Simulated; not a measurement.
# Mo2Cl2Y, a composed functional: a self-consistent calculation at fixed positions

Program: an electronic-structure code (development build), plane waves with its own PAW datasets. The cell is a known structure type with other elements put in, then strained and with its atoms displaced. It was generated, and needn't be a real material.

## Input

Lengths are in Å, energies in eV and positions fractional. Keys for the starting density, mixing and convergence are left out.

```yaml
crystal:
  lattice:
    - [0.203606, 4.395874, 0.003119]
    - [4.503684, 0.203606, -0.123372]
    - [2.518031, 2.295585, -5.865471]
  atoms:
    - { symbol: Mo, position: [0.392443, 0.377189, 0.251891] }
    - { symbol: Mo, position: [0.615446, 0.637186, 0.758631] }
    - { symbol: Cl, position: [0.749639, 0.271432, 0.493861] }
    - { symbol: Cl, position: [0.27143, 0.738881, 0.497338] }
    - { symbol: "Y", position: [0.018148, 0.988305, 0.984779] }
kpoints:
  mp_grid: { grid: [5, 5, 3], shift: [0.5, 0.5, 0.0] }
magnetization:
  spin_polarized: false
scf:
  occupations: { method: fermi_dirac, width: 0.0901 }
  lower_state_search: "off"
hamiltonian:
  pseudopotentials: { kind: paw }
  xc:
    exchange: { pbe: { weight: 1.0, kappa: 0.617, mu: 0.1359 } }
    correlation: pbe
basis:
  ecutwfc: 420
```

## Result

- Free energy: -15704.9726 eV per cell, -3140.9945 eV per atom (its zero depends on the PAW datasets)
- Energy extrapolated to zero smearing: -15704.8659 eV per cell
- Valence electrons: 53
- k-points at the start of the run: 38
- Spin: not polarised

Electrons near each atom are the smooth valence density's integral over a sphere (radii in Å: Mo 1.40, Cl 1.28, Y 1.40). The spheres may overlap, only waves up to 11 Å⁻¹ are summed, and the values aren't ionic charges.

| Atom | Electrons |
|---|---|
| Mo 1 | 12.35 |
| Mo 2 | 12.33 |
| Cl 3 | 6.25 |
| Cl 4 | 6.25 |
| Y 5 | 8.70 |

Long-wave Fourier components of the smooth valence density, as its integral over the cell times exp(-iG·r), in electrons:

| h k l | d, Å | Re | Im |
|---|---|---|---|
| 0 0 1 | 5.799 | -2.17 | 0.49 |
| 0 1 1 | 4.263 | -7.25 | 2.42 |
| 1 0 0 | 4.106 | -9.07 | -0.38 |
| 0 1 0 | 4.106 | -7.74 | 1.20 |
| 1 0 1 | 4.092 | -5.51 | 0.60 |
| 1 1 1 | 3.288 | 14.7 | -0.88 |
| 0 1 2 | 3.012 | 14.4 | 0.25 |
| 1 -1 0 | 3.000 | 13.3 | -0.40 |
| 1 1 2 | 2.907 | 11.4 | 0.48 |
| 1 0 -1 | 2.906 | 14.5 | -1.00 |
| 0 0 2 | 2.899 | -2.96 | 2.34 |
| 1 0 2 | 2.892 | 15.2 | -0.58 |
| 0 1 -1 | 2.850 | 15.9 | -0.28 |
| 1 1 0 | 2.816 | 11.9 | -0.87 |

This state isn't known to be the ground state.
